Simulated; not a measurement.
# SrCu2Sb2, PBE with spin-orbit coupling: a self-consistent calculation at fixed positions

Program: an electronic-structure code (development build), plane waves with its own PAW datasets. The cell is a known structure type with other elements put in, at an estimated volume. It was generated, and needn't be a real material.

## Input

Lengths are in Å, energies in eV and positions fractional. Keys for the starting density, mixing and convergence are left out.

```yaml
crystal:
  lattice:
    - [2.246023, 3.890223, 0.0]
    - [-2.246023, 3.890223, 0.0]
    - [0.0, 0.0, 7.461625]
  atoms:
    - { symbol: Sr, position: [0.0, 0.0, 0.0] }
    - { symbol: Cu, position: [0.3333, 0.3334, 0.6308] }
    - { symbol: Cu, position: [0.6667, 0.6666, 0.3692] }
    - { symbol: Sb, position: [0.3333, 0.3334, 0.2508] }
    - { symbol: Sb, position: [0.6667, 0.6666, 0.7492] }
kpoints:
  mp_grid: { grid: [5, 5, 3], shift: [0.0, 0.0, 0.5] }
magnetization:
  noncollinear: true
  spin_orbit: true
scf:
  occupations: { method: fermi_dirac }
hamiltonian:
  pseudopotentials: { kind: paw_fr }
  xc: pbe
basis:
  ecutwfc: 420
```

## Result

- Free energy: -29770.7075 eV per cell, -5954.1415 eV per atom (its zero depends on the PAW datasets)
- Energy extrapolated to zero smearing: -29770.6529 eV per cell
- Valence electrons: 78
- k-points at the start of the run: 24
- Spin: spinor wavefunctions, with every site's spin moment under 0.01 μB

Electrons near each atom are the smooth valence density's integral over a sphere (radii in Å: Sr 1.40, Cu 1.40, Sb 1.40). The spheres may overlap, only waves up to 11 Å⁻¹ are summed, and the values aren't ionic charges.

| Atom | Electrons |
|---|---|
| Sr 1 | 8.14 |
| Cu 2 | 18.28 |
| Cu 3 | 18.28 |
| Sb 4 | 13.16 |
| Sb 5 | 13.16 |

Long-wave Fourier components of the smooth valence density, as its integral over the cell times exp(-iG·r), in electrons:

| h k l | d, Å | Re | Im |
|---|---|---|---|
| 0 0 1 | 7.462 | -16.3 | 0.00 |
| 0 1 0 | 3.890 | -20.8 | 0.00 |
| 1 0 0 | 3.890 | -20.7 | 0.00 |
| 1 1 0 | 3.890 | -20.7 | 0.00 |
| 0 0 2 | 3.731 | -17.4 | 0.00 |
| 0 1 1 | 3.450 | 18.3 | 0.00 |
| 0 1 -1 | 3.450 | 13.4 | 0.00 |
| 1 0 1 | 3.450 | 18.2 | 0.00 |
| 1 0 -1 | 3.450 | 13.4 | 0.00 |
| 1 1 1 | 3.450 | 13.4 | 0.00 |
| 1 1 -1 | 3.450 | 18.2 | 0.00 |
| 0 1 2 | 2.693 | -10.6 | 0.00 |
| 0 1 -2 | 2.693 | 36.8 | 0.00 |
| 1 0 2 | 2.693 | -10.6 | 0.00 |

This state isn't known to be the ground state.
